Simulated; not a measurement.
# InFe2O6, PBE: a self-consistent calculation at fixed positions

Program: an electronic-structure code (development build), plane waves with its own PAW datasets. The cell is a crystal's, with a point defect. It was generated, and needn't be a real material.

## Input

Lengths are in Å, energies in eV and positions fractional. Keys for the starting density, mixing and convergence are left out.

```yaml
crystal:
  lattice:
    - [3.419363, 0.133537, 0.045754]
    - [-1.594035, 2.615431, 0.015177]
    - [0.167434, 0.160798, 12.150538]
  atoms:
    - { symbol: In, position: [0.011649, 0.991002, 0.501236] }
    - { symbol: Fe, position: [0.667625, 0.332473, 0.248927] }
    - { symbol: Fe, position: [0.33874, 0.685788, 0.74352] }
    - { symbol: O, position: [0.67388, 0.341295, 0.084987] }
    - { symbol: O, position: [0.330069, 0.664156, 0.583274] }
    - { symbol: O, position: [0.662919, 0.336153, 0.412041] }
    - { symbol: O, position: [0.339383, 0.680632, 0.916568] }
    - { symbol: O, position: [0.004273, 0.998274, 0.248503] }
    - { symbol: O, position: [0.003386, 0.004214, 0.750994] }
kpoints:
  mp_grid: { grid: [6, 7, 2], shift: [0.0, 0.0, 0.5] }
magnetization:
  spin_polarized: false
scf:
  occupations: { method: fermi_dirac }
  lower_state_search: "off"
hamiltonian:
  pseudopotentials: { kind: paw }
  xc: pbe
total_charge: 1
basis:
  ecutwfc: 420
```

## Result

- Free energy: -17959.0587 eV per cell, -1995.4510 eV per atom (its zero depends on the PAW datasets)
- Energy extrapolated to zero smearing: -17958.8276 eV per cell
- Valence electrons: 80
- k-points at the start of the run: 42
- Spin: not polarised

Electrons near each atom are the smooth valence density's integral over a sphere (radii in Å: In 1.40, Fe 1.40, O 0.95). The spheres may overlap, only waves up to 11 Å⁻¹ are summed, and the values aren't ionic charges.

| Atom | Electrons |
|---|---|
| In 1 | 11.73 |
| Fe 2 | 16.34 |
| Fe 3 | 16.28 |
| O 4 | 5.12 |
| O 5 | 5.71 |
| O 6 | 5.66 |
| O 7 | 5.08 |
| O 8 | 5.61 |
| O 9 | 5.60 |

Long-wave Fourier components of the smooth valence density, as its integral over the cell times exp(-iG·r), in electrons:

| h k l | d, Å | Re | Im |
|---|---|---|---|
| 0 0 1 | 12.144 | -12.8 | -0.12 |
| 0 0 2 | 6.072 | -17.9 | -1.44 |
| 0 0 3 | 4.048 | -7.85 | 0.31 |
| 0 0 4 | 3.036 | 29.3 | 1.75 |
| 1 0 0 | 2.988 | -3.83 | -0.46 |
| 1 0 1 | 2.926 | 19.8 | 0.95 |
| 1 0 -1 | 2.877 | -33.1 | 1.57 |
| 1 -1 0 | 2.775 | -4.55 | -1.67 |
| 1 0 2 | 2.721 | 4.50 | -0.78 |
| 1 -1 1 | 2.709 | -31.7 | -0.34 |
| 1 -1 -1 | 2.701 | 18.5 | 1.12 |
| 0 1 0 | 2.675 | -2.43 | 1.13 |
| 1 0 -2 | 2.643 | 6.51 | -0.70 |
| 0 1 1 | 2.627 | -31.5 | 0.76 |

This state isn't known to be the ground state.
